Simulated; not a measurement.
# Ti2As2Te2, r2SCAN: a self-consistent calculation at fixed positions

Program: an electronic-structure code (development build), plane waves with its own PAW datasets. The cell is strained, with displaced atoms. It was generated, and needn't be a real material.

## Input

Lengths are in Å, energies in eV and positions fractional. Keys for the starting density, mixing and convergence are left out.

```yaml
crystal:
  lattice:
    - [-0.035518, 5.358042, -0.011109]
    - [3.627228, -0.024177, -0.008312]
    - [1.810737, 2.680471, -6.444746]
  atoms:
    - { symbol: Ti, position: [0.099803, 0.617784, 0.760022] }
    - { symbol: Ti, position: [0.898053, 0.412353, 0.217099] }
    - { symbol: As, position: [0.259376, 0.002305, 0.985493] }
    - { symbol: As, position: [0.748352, 0.011976, 0.998369] }
    - { symbol: Te, position: [0.283407, 0.283418, 0.428391] }
    - { symbol: Te, position: [0.732136, 0.679343, 0.577047] }
kpoints:
  mp_grid: { grid: [4, 5, 3], shift: [0.0, 0.5, 0.0] }
magnetization:
  spin_polarized: false
scf:
  occupations: { method: methfessel_paxton, width: 0.0423 }
  lower_state_search: "off"
hamiltonian:
  pseudopotentials: { kind: paw }
  xc: r2scan
basis:
  ecutwfc: 500
```

## Result

- Free energy: -28731.7370 eV per cell, -4788.6228 eV per atom (its zero depends on the PAW datasets)
- Energy extrapolated to zero smearing: -28731.7369 eV per cell
- Valence electrons: 86
- k-points at the start of the run: 31
- Spin: not polarised

Electrons near each atom are the smooth valence density's integral over a sphere (radii in Å: Ti 1.40, As 1.40, Te 1.40). The spheres may overlap, only waves up to 11 Å⁻¹ are summed, and the values aren't ionic charges.

| Atom | Electrons |
|---|---|
| Ti 1 | 10.90 |
| Ti 2 | 10.81 |
| As 3 | 14.15 |
| As 4 | 14.18 |
| Te 5 | 14.18 |
| Te 6 | 14.16 |

Long-wave Fourier components of the smooth valence density, as its integral over the cell times exp(-iG·r), in electrons:

| h k l | d, Å | Re | Im |
|---|---|---|---|
| 0 0 1 | 6.435 | 4.96 | 2.00 |
| 1 0 1 | 4.954 | 5.91 | 1.59 |
| 1 0 0 | 4.939 | 10.7 | 0.30 |
| 0 1 1 | 3.495 | 7.64 | 0.09 |
| 0 1 0 | 3.487 | 2.34 | -0.53 |
| 1 0 2 | 3.356 | 5.68 | -2.58 |
| 1 0 -1 | 3.342 | 3.00 | 0.22 |
| 0 0 2 | 3.217 | 18.1 | -0.41 |
| 1 -1 0 | 3.022 | 2.59 | -4.60 |
| 1 1 1 | 2.985 | 5.20 | 1.16 |
| 0 1 2 | 2.776 | 37.0 | 2.29 |
| 0 1 -1 | 2.763 | 37.6 | -1.24 |
| 1 -1 -1 | 2.737 | -20.2 | 2.47 |
| 1 -1 1 | 2.734 | -15.7 | 2.20 |

This state isn't known to be the ground state.
